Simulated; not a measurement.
# Fe2Se2, PBE: a self-consistent calculation at fixed positions

Program: an electronic-structure code (development build), plane waves with its own PAW datasets. The cell is a known structure type with other elements put in, at an estimated volume. It was generated, and needn't be a real material.

## Input

Lengths are in Å, energies in eV and positions fractional. Keys for the starting density, mixing and convergence are left out.

```yaml
crystal:
  lattice:
    - [1.956955, 3.389545, 0.0]
    - [-1.956955, 3.389545, 0.0]
    - [0.0, 0.0, 6.387544]
  atoms:
    - { symbol: Fe, position: [0.66667, 0.66666, 0.0], spin: 4.0 }
    - { symbol: Fe, position: [0.33334, 0.33333, 0.5], spin: 4.0 }
    - { symbol: Se, position: [0.66667, 0.66666, 0.375] }
    - { symbol: Se, position: [0.33334, 0.33333, 0.875] }
kpoints:
  mp_grid: { grid: [5, 5, 3], shift: [0.0, 0.0, 0.0] }
magnetization:
  spin_polarized: true
scf:
  occupations: { method: fermi_dirac }
hamiltonian:
  pseudopotentials: { kind: paw }
  xc: pbe
basis:
  ecutwfc: 420
```

## Result

- Free energy: -19899.3011 eV per cell, -4974.8253 eV per atom (its zero depends on the PAW datasets)
- Energy extrapolated to zero smearing: -19899.1942 eV per cell
- Valence electrons: 64
- k-points at the start of the run: 38 (the crystal's symmetry wasn't imposed)
- Spin: collinear
- Total spin moment of the cell: about 0.0 μB

Electrons near each atom are the smooth valence density's integral over a sphere (radii in Å: Fe 1.40, Se 1.40). The spheres may overlap, only waves up to 11 Å⁻¹ are summed, and the values aren't ionic charges. The spin moments are the program's own, from other spheres that don't overlap.

| Atom | Electrons | Spin moment, μB |
|---|---|---|
| Fe 1 | 15.52 | -2.83 |
| Fe 2 | 15.52 | 2.83 |
| Se 3 | 15.26 | 0.03 |
| Se 4 | 15.26 | -0.03 |

Long-wave Fourier components of the smooth valence density, as the integral over the cell of the density times exp(-iG·r), in electrons:

| h k l | d, Å | Re | Im |
|---|---|---|---|
| 0 1 0 | 3.389 | -23.8 | 0.00 |
| 1 0 0 | 3.389 | -23.8 | 0.00 |
| 1 1 0 | 3.389 | -23.8 | 0.00 |
| 0 0 2 | 3.194 | 23.5 | 22.6 |
| 0 1 1 | 2.994 | 13.3 | 6.36 |
| 0 1 -1 | 2.994 | -13.3 | 6.36 |
| 1 0 1 | 2.994 | 13.3 | 6.36 |
| 1 0 -1 | 2.994 | -13.3 | 6.36 |
| 1 1 1 | 2.994 | -13.3 | -6.36 |
| 1 1 -1 | 2.994 | 13.3 | -6.36 |
| 0 1 2 | 2.325 | -9.62 | -8.94 |
| 0 1 -2 | 2.325 | -9.62 | 8.94 |
| 1 0 2 | 2.325 | -9.62 | -8.94 |
| 1 0 -2 | 2.325 | -9.62 | 8.94 |

This state isn't known to be the ground state.
